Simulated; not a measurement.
# Na2MgC2O6, a composed functional: a self-consistent calculation at fixed positions

Program: an electronic-structure code (development build), plane waves with its own PAW datasets. The cell matches entry 9000298 of the Crystallography Open Database, at 1.049 times its volume per atom.

## Input

Lengths are in Å, energies in eV and positions fractional. Keys for the starting density, mixing and convergence are left out.

```yaml
crystal:
  lattice:
    - [5.021969, 0.0, 0.0]
    - [-2.510984, 4.349155, 0.0]
    - [-2.510984, 1.449715, 5.557161]
  atoms:
    - { symbol: Na, position: [0.196, 0.804, 0.588] }
    - { symbol: Na, position: [0.804, 0.196, 0.412] }
    - { symbol: Mg, position: [0.0, 0.0, 0.0] }
    - { symbol: C, position: [0.41, 0.59, 0.23] }
    - { symbol: C, position: [0.59, 0.41, 0.77] }
    - { symbol: O, position: [0.703, 0.682, 0.23] }
    - { symbol: O, position: [0.318, 0.791, 0.23] }
    - { symbol: O, position: [0.209, 0.297, 0.23] }
    - { symbol: O, position: [0.297, 0.318, 0.77] }
    - { symbol: O, position: [0.682, 0.209, 0.77] }
    - { symbol: O, position: [0.791, 0.703, 0.77] }
kpoints:
  mp_grid: { grid: [4, 4, 3], shift: [0.0, 0.0, 0.5] }
magnetization:
  spin_polarized: false
scf:
  occupations: { method: fermi_dirac }
  lower_state_search: "off"
hamiltonian:
  pseudopotentials: { kind: paw }
  xc: { exchange: { rpw86: 0.41, b88: 0.59 }, correlation: pbe }
basis:
  ecutwfc: 420
```

## Result

- Free energy: -8846.0121 eV per cell, -804.1829 eV per atom (its zero depends on the PAW datasets)
- Energy extrapolated to zero smearing: -8846.0121 eV per cell
- Valence electrons: 72
- k-points at the start of the run: 26
- Spin: not polarised

Electrons near each atom are the smooth valence density's integral over a sphere (radii in Å: Na 1.40, Mg 1.40, C 1.06, O 0.95). The spheres may overlap, only waves up to 11 Å⁻¹ are summed, and the values aren't ionic charges.

| Atom | Electrons |
|---|---|
| Na 1 | 8.28 |
| Na 2 | 8.28 |
| Mg 3 | 9.49 |
| C 4 | 5.75 |
| C 5 | 5.75 |
| O 6 | 5.96 |
| O 7 | 5.96 |
| O 8 | 5.96 |
| O 9 | 5.96 |
| O 10 | 5.96 |
| O 11 | 5.96 |

Long-wave Fourier components of the smooth valence density, as its integral over the cell times exp(-iG·r), in electrons:

| h k l | d, Å | Re | Im |
|---|---|---|---|
| 0 0 1 | 5.557 | 0.13 | 0.00 |
| 1 0 0 | 4.208 | 3.76 | 0.00 |
| 0 1 0 | 4.208 | 3.76 | 0.00 |
| 1 -1 -1 | 4.208 | 3.76 | 0.00 |
| 1 0 -1 | 3.856 | 7.32 | 0.00 |
| 0 1 1 | 3.856 | 7.32 | 0.00 |
| 1 -1 0 | 3.856 | 7.32 | 0.00 |
| 0 1 -1 | 3.009 | -1.34 | 0.00 |
| 1 0 1 | 3.009 | -1.34 | 0.00 |
| 1 -1 -2 | 3.009 | -1.34 | 0.00 |
| 0 0 2 | 2.779 | -15.9 | 0.00 |
| 1 0 -2 | 2.646 | 27.9 | 0.00 |
| 0 1 2 | 2.646 | 27.9 | 0.00 |
| 1 -1 1 | 2.646 | 27.9 | 0.00 |

This state isn't known to be the ground state.
